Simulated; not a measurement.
# RbIn, r2SCAN: a self-consistent calculation at fixed positions

Program: an electronic-structure code (development build), plane waves with its own PAW datasets. The system is an isolated atom, molecule or cluster in a periodic box.

## Input

Lengths are in Å, energies in eV and positions fractional. Keys for the starting density, mixing and convergence are left out.

```yaml
crystal:
  lattice:
    - [11.822541, 0.0, 0.0]
    - [0.0, 12.935745, 0.0]
    - [0.0, 0.0, 12.091201]
  atoms:
    - { symbol: Rb, position: [0.41806712, 0.610985258, 0.572090949], spin: 0.68 }
    - { symbol: In, position: [0.58193288, 0.389014742, 0.427909051], spin: -2.0 }
kpoints:
  mp_grid: { grid: [1, 1, 1], shift: [0.0, 0.0, 0.0] }
magnetization:
  spin_polarized: true
scf:
  occupations: { method: gaussian, width: 0.0129 }
  lower_state_search: "off"
hamiltonian:
  pseudopotentials: { kind: paw }
  xc: r2scan
basis:
  ecutwfc: 500
total_charge: 1
```

## Result

- Free energy: -8885.0263 eV per cell, -4442.5132 eV per atom (its zero depends on the PAW datasets)
- Valence electrons: 21
- Spin: collinear
- Total spin moment of the cell: about -1.0 μB

Electrons near each atom are the smooth valence density's integral over a sphere (radii in Å: Rb 1.40, In 1.40). The spheres may overlap, only waves up to 11 Å⁻¹ are summed, and the values aren't ionic charges. The spin moments are the program's own, from other spheres that don't overlap.

| Atom | Electrons | Spin moment, μB |
|---|---|---|
| Rb 1 | 7.43 | -0.07 |
| In 2 | 11.22 | -0.43 |

Long-wave Fourier components of the smooth valence density, as its integral over the cell times exp(-iG·r), in electrons:

| h k l | d, Å | Re | Im |
|---|---|---|---|
| 0 1 0 | 12.936 | -15.6 | -2.86 |
| 0 0 1 | 12.091 | -18.2 | -1.95 |
| 1 0 0 | 11.822 | -17.5 | 2.19 |
| 0 1 1 | 8.833 | 8.04 | 3.88 |
| 0 1 -1 | 8.833 | 19.0 | 1.06 |
| 1 1 0 | 8.727 | 19.2 | 0.79 |
| 1 -1 0 | 8.727 | 6.93 | -3.96 |
| 1 0 1 | 8.453 | 19.4 | -0.27 |
| 1 0 -1 | 8.453 | 11.0 | -3.52 |
| 1 1 1 | 7.076 | -15.1 | -2.51 |
| 1 1 -1 | 7.076 | -18.1 | 1.14 |
| 1 -1 1 | 7.076 | -13.6 | 2.90 |
| 1 -1 -1 | 7.076 | 1.53 | 4.01 |
| 0 2 0 | 6.468 | 3.33 | 3.99 |

This state isn't known to be the ground state.
